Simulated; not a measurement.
# Li2Be2Al2O6, LDA: a self-consistent calculation at fixed positions

Program: an electronic-structure code (development build), plane waves with its own PAW datasets. The cell is a known structure type with other elements put in, at an estimated volume. It was generated, and needn't be a real material.

## Input

Lengths are in Å, energies in eV and positions fractional. Keys for the starting density, mixing and convergence are left out.

```yaml
crystal:
  lattice:
    - [4.879972, 0.0, 0.0]
    - [2.395037, 4.324313, 0.0]
    - [1.92031, 1.573638, 5.700389]
  atoms:
    - { symbol: Li, position: [0.7419, 0.1288, 0.1632] }
    - { symbol: Li, position: [0.2581, 0.8712, 0.8368] }
    - { symbol: Be, position: [0.3572, 0.7275, 0.3424] }
    - { symbol: Be, position: [0.6428, 0.2725, 0.6576] }
    - { symbol: Al, position: [0.0705, 0.403, 0.2692] }
    - { symbol: Al, position: [0.9295, 0.597, 0.7308] }
    - { symbol: O, position: [0.1246, 0.688, 0.20826] }
    - { symbol: O, position: [0.8754, 0.312, 0.79174] }
    - { symbol: O, position: [0.3294, 0.0983, 0.2598] }
    - { symbol: O, position: [0.6706, 0.9017, 0.7402] }
    - { symbol: O, position: [0.2565, 0.5768, 0.66029] }
    - { symbol: O, position: [0.7435, 0.4232, 0.33971] }
kpoints:
  mp_grid: { grid: [4, 4, 3], shift: [0.0, 0.5, 0.5] }
magnetization:
  spin_polarized: false
scf:
  occupations: { method: gaussian, width: 0.0172 }
  lower_state_search: "off"
hamiltonian:
  pseudopotentials: { kind: paw }
  xc: lda
basis:
  ecutwfc: 420
```

## Result

- Free energy: -4943.8099 eV per cell, -411.9842 eV per atom (its zero depends on the PAW datasets)
- Energy extrapolated to zero smearing: -4943.8099 eV per cell
- Valence electrons: 52
- k-points at the start of the run: 24
- Spin: not polarised

Electrons near each atom are the smooth valence density's integral over a sphere (radii in Å: Li 1.40, Be 1.31, Al 1.40, O 0.95). The spheres may overlap, only waves up to 11 Å⁻¹ are summed, and the values aren't ionic charges.

| Atom | Electrons |
|---|---|
| Li 1 | 3.17 |
| Li 2 | 3.17 |
| Be 3 | 3.36 |
| Be 4 | 3.36 |
| Al 5 | 8.16 |
| Al 6 | 8.16 |
| O 7 | 5.93 |
| O 8 | 5.93 |
| O 9 | 5.95 |
| O 10 | 5.95 |
| O 11 | 5.93 |
| O 12 | 5.93 |

Long-wave Fourier components of the smooth valence density, as its integral over the cell times exp(-iG·r), in electrons:

| h k l | d, Å | Re | Im |
|---|---|---|---|
| 0 0 1 | 5.700 | -3.12 | 0.00 |
| 1 0 0 | 4.215 | 2.68 | 0.00 |
| 0 1 0 | 4.168 | -3.73 | 0.00 |
| 1 1 1 | 4.038 | -1.50 | 0.00 |
| 0 1 1 | 3.895 | 1.98 | 0.00 |
| 1 1 0 | 3.888 | 2.09 | 0.00 |
| 1 0 1 | 3.680 | -3.01 | 0.00 |
| 1 0 -1 | 3.158 | 7.10 | 0.00 |
| 0 1 -1 | 3.005 | 7.39 | 0.00 |
| 1 1 2 | 2.911 | 17.2 | 0.00 |
| 0 0 2 | 2.850 | -23.5 | 0.00 |
| 1 1 -1 | 2.747 | 0.68 | 0.00 |
| 0 1 2 | 2.713 | 4.08 | 0.00 |
| 1 0 2 | 2.557 | -7.27 | 0.00 |

This state isn't known to be the ground state.
